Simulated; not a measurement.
# Pd2Sn, PBE: a self-consistent calculation at fixed positions

Program: an electronic-structure code (development build), plane waves with its own PAW datasets. The cell is a known structure type with other elements put in, then strained and with its atoms displaced. It was generated, and needn't be a real material.

## Input

Lengths are in Å, energies in eV and positions fractional. Keys for the starting density, mixing and convergence are left out.

```yaml
crystal:
  lattice:
    - [0.000217, -0.00108, 3.959431]
    - [3.028951, -0.001528, 0.000166]
    - [1.512152, 4.390399, -1.980829]
  atoms:
    - { symbol: Pd, position: [0.404348, 0.629673, 0.677152] }
    - { symbol: Pd, position: [0.67994, 0.221762, 0.35247] }
    - { symbol: Sn, position: [0.941357, 0.928759, 0.077088] }
kpoints:
  mp_grid: { grid: [5, 6, 4], shift: [0.5, 0.5, 0.0] }
magnetization:
  spin_polarized: false
scf:
  occupations: { method: fermi_dirac }
  lower_state_search: "off"
hamiltonian:
  pseudopotentials: { kind: paw }
  xc: pbe
basis:
  ecutwfc: 420
```

## Result

- Free energy: -19970.2157 eV per cell, -6656.7386 eV per atom (its zero depends on the PAW datasets)
- Energy extrapolated to zero smearing: -19970.1922 eV per cell
- Valence electrons: 50
- k-points at the start of the run: 60
- Spin: not polarised

Electrons near each atom are the smooth valence density's integral over a sphere (radii in Å: Pd 1.40, Sn 1.40). The spheres may overlap, only waves up to 11 Å⁻¹ are summed, and the values aren't ionic charges.

| Atom | Electrons |
|---|---|
| Pd 1 | 17.35 |
| Pd 2 | 17.48 |
| Sn 3 | 12.50 |

Long-wave Fourier components of the smooth valence density, as its integral over the cell times exp(-iG·r), in electrons:

| h k l | d, Å | Re | Im |
|---|---|---|---|
| 0 0 1 | 4.391 | -5.87 | -3.47 |
| 1 0 -1 | 3.610 | -1.96 | 8.47 |
| 1 0 0 | 3.609 | -7.83 | 7.89 |
| 0 1 0 | 2.864 | 1.31 | 0.49 |
| 0 1 1 | 2.862 | -6.18 | -5.79 |
| 1 1 0 | 2.406 | 21.4 | 8.19 |
| 1 -1 -1 | 2.406 | 21.1 | -8.70 |
| 1 0 -2 | 2.354 | 19.3 | 4.72 |
| 1 0 1 | 2.353 | 23.3 | -7.09 |
| 0 0 2 | 2.195 | -4.29 | -3.43 |
| 1 1 -1 | 2.111 | -11.1 | 1.62 |
| 1 -1 0 | 2.110 | -0.92 | 5.39 |
| 1 -1 -2 | 2.109 | -3.30 | 8.52 |
| 1 1 1 | 2.109 | 3.17 | 1.57 |

This state isn't known to be the ground state.
